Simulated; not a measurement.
# CrNi, PBE: a self-consistent calculation at fixed positions

Program: an electronic-structure code (development build), plane waves with its own PAW datasets. The cell is a known structure type with other elements put in, at an estimated volume, with no exact symmetry. It was generated, and needn't be a real material.

## Input

Lengths are in Å, energies in eV and positions fractional. Keys for the starting density, mixing and convergence are left out.

```yaml
crystal:
  lattice:
    - [2.43726339, -0.02747419, 0.0999671]
    - [-1.25918328, 2.2255786, -0.03068345]
    - [0.03956575, -0.16086412, 4.11916141]
  atoms:
    - { symbol: Cr, position: [0.323752019, 0.690851082, 0.246192501], spin: 2.81, spin_axis: [0.0, 0.0, 1.0] }
    - { symbol: Ni, position: [0.692021458, 0.325477149, 0.747734573], spin: 1.88, spin_axis: [1.0, 0.0, 0.0] }
kpoints:
  mp_grid: { grid: [8, 8, 5], shift: [0.5, 0.5, 0.5] }
magnetization:
  noncollinear: true
  spin_orbit: false
scf:
  occupations: { method: gaussian, width: 0.0422 }
hamiltonian:
  pseudopotentials: { kind: paw }
  xc: pbe
basis:
  ecutwfc: 420
```

## Result

The moments were held by a constraint that the input above leaves out: spin_locking {"lock_directions": true}.

- Free energy: -9217.1887 eV per cell, -4608.5944 eV per atom (its zero depends on the PAW datasets)
- Energy extrapolated to zero smearing: -9217.1875 eV per cell
- Valence electrons: 32
- k-points at the start of the run: 160
- Spin: spinor wavefunctions, with every site's spin moment under 0.01 μB

Electrons near each atom are the smooth valence density's integral over a sphere (radii in Å: Cr 1.40, Ni 1.38). The spheres may overlap, only waves up to 11 Å⁻¹ are summed, and the values aren't ionic charges.

| Atom | Electrons |
|---|---|
| Cr 1 | 13.97 |
| Ni 2 | 18.12 |

Long-wave Fourier components of the smooth valence density, as its integral over the cell times exp(-iG·r), in electrons:

| h k l | d, Å | Re | Im |
|---|---|---|---|
| 0 0 1 | 4.115 | 0.05 | 4.21 |
| 0 1 0 | 2.210 | -7.78 | -3.28 |
| 1 -1 0 | 2.159 | -12.2 | -3.00 |
| 1 0 0 | 2.109 | -6.94 | 4.01 |
| 0 0 2 | 2.058 | -17.5 | -0.63 |
| 0 1 -1 | 1.971 | -15.1 | 2.64 |
| 1 -1 1 | 1.959 | 12.3 | -2.34 |
| 0 1 1 | 1.924 | 14.8 | -2.07 |
| 1 0 1 | 1.899 | -14.8 | -1.08 |
| 1 -1 -1 | 1.867 | -11.8 | 2.72 |
| 1 0 -1 | 1.855 | 14.4 | 0.55 |
| 1 -1 2 | 1.535 | 8.45 | 2.81 |
| 0 1 -2 | 1.528 | 5.31 | 2.60 |
| 1 0 2 | 1.495 | 4.77 | -3.11 |
